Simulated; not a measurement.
# BeKO6Li6, a composed functional: a self-consistent calculation at fixed positions

Program: an electronic-structure code (development build), plane waves with its own PAW datasets. The cell is a known structure type with other elements put in, then strained and with its atoms displaced. It was generated, and needn't be a real material.

## Input

Lengths are in Å, energies in eV and positions fractional. Keys for the starting density, mixing and convergence are left out.

```yaml
crystal:
  lattice:
    - [4.033971, 2.391523, 2.362719]
    - [-4.006606, 2.258506, 2.448274]
    - [-0.101514, -4.58627, 2.341785]
  atoms:
    - { symbol: Be, position: [0.993966, 0.966423, 0.003589] }
    - { symbol: K, position: [0.493162, 0.525739, 0.49954] }
    - { symbol: O, position: [0.260247, 0.90874, 0.274668] }
    - { symbol: O, position: [0.285584, 0.286526, 0.9033] }
    - { symbol: O, position: [0.892053, 0.256776, 0.281762] }
    - { symbol: O, position: [0.703182, 0.097368, 0.73554] }
    - { symbol: O, position: [0.077583, 0.699638, 0.713816] }
    - { symbol: O, position: [0.71987, 0.713233, 0.094387] }
    - { symbol: Li, position: [0.677285, 0.36035, 0.015031] }
    - { symbol: Li, position: [0.995863, 0.672719, 0.330206] }
    - { symbol: Li, position: [0.330576, 0.985365, 0.65868] }
    - { symbol: Li, position: [0.342083, 0.642425, 0.011853] }
    - { symbol: Li, position: [0.016701, 0.351615, 0.682147] }
    - { symbol: Li, position: [0.646642, 0.019548, 0.324323] }
kpoints:
  mp_grid: { grid: [4, 4, 4], shift: [0.5, 0.5, 0.0] }
magnetization:
  spin_polarized: false
scf:
  occupations: { method: fermi_dirac }
  lower_state_search: "off"
hamiltonian:
  pseudopotentials: { kind: paw }
  xc: { exchange: slater, correlation: lda }
basis:
  ecutwfc: 420
```

## Result

- Free energy: -6130.8534 eV per cell, -437.9181 eV per atom (its zero depends on the PAW datasets)
- Energy extrapolated to zero smearing: -6130.6527 eV per cell
- Valence electrons: 65
- k-points at the start of the run: 32
- Spin: not polarised

Electrons near each atom are the smooth valence density's integral over a sphere (radii in Å: Be 1.31, K 1.40, O 0.95, Li 1.40). The spheres may overlap, only waves up to 11 Å⁻¹ are summed, and the values aren't ionic charges.

| Atom | Electrons |
|---|---|
| Be 1 | 1.88 |
| K 2 | 7.91 |
| O 3 | 5.59 |
| O 4 | 5.54 |
| O 5 | 5.53 |
| O 6 | 5.49 |
| O 7 | 5.56 |
| O 8 | 5.60 |
| Li 9 | 4.68 |
| Li 10 | 4.65 |
| Li 11 | 4.19 |
| Li 12 | 4.35 |
| Li 13 | 4.69 |
| Li 14 | 4.36 |

Long-wave Fourier components of the smooth valence density, as its integral over the cell times exp(-iG·r), in electrons:

| h k l | d, Å | Re | Im |
|---|---|---|---|
| 0 1 0 | 5.015 | -1.96 | 1.10 |
| 1 0 0 | 4.997 | -1.11 | 0.18 |
| 0 0 1 | 4.922 | -0.20 | -0.43 |
| 1 0 -1 | 4.054 | -4.05 | 1.33 |
| 1 -1 0 | 4.018 | -3.44 | -0.03 |
| 0 1 -1 | 3.939 | -4.02 | 0.46 |
| 0 1 1 | 3.201 | 3.85 | -2.59 |
| 1 1 0 | 3.200 | 4.34 | 0.70 |
| 1 -1 -1 | 3.173 | 6.41 | 0.39 |
| 1 0 1 | 3.134 | 4.20 | 0.78 |
| 1 1 -1 | 3.133 | 5.74 | 3.76 |
| 1 -1 1 | 3.055 | 5.05 | -1.32 |
| 0 2 0 | 2.507 | -5.83 | -3.13 |
| 2 0 0 | 2.498 | -6.66 | -0.76 |

This state isn't known to be the ground state.
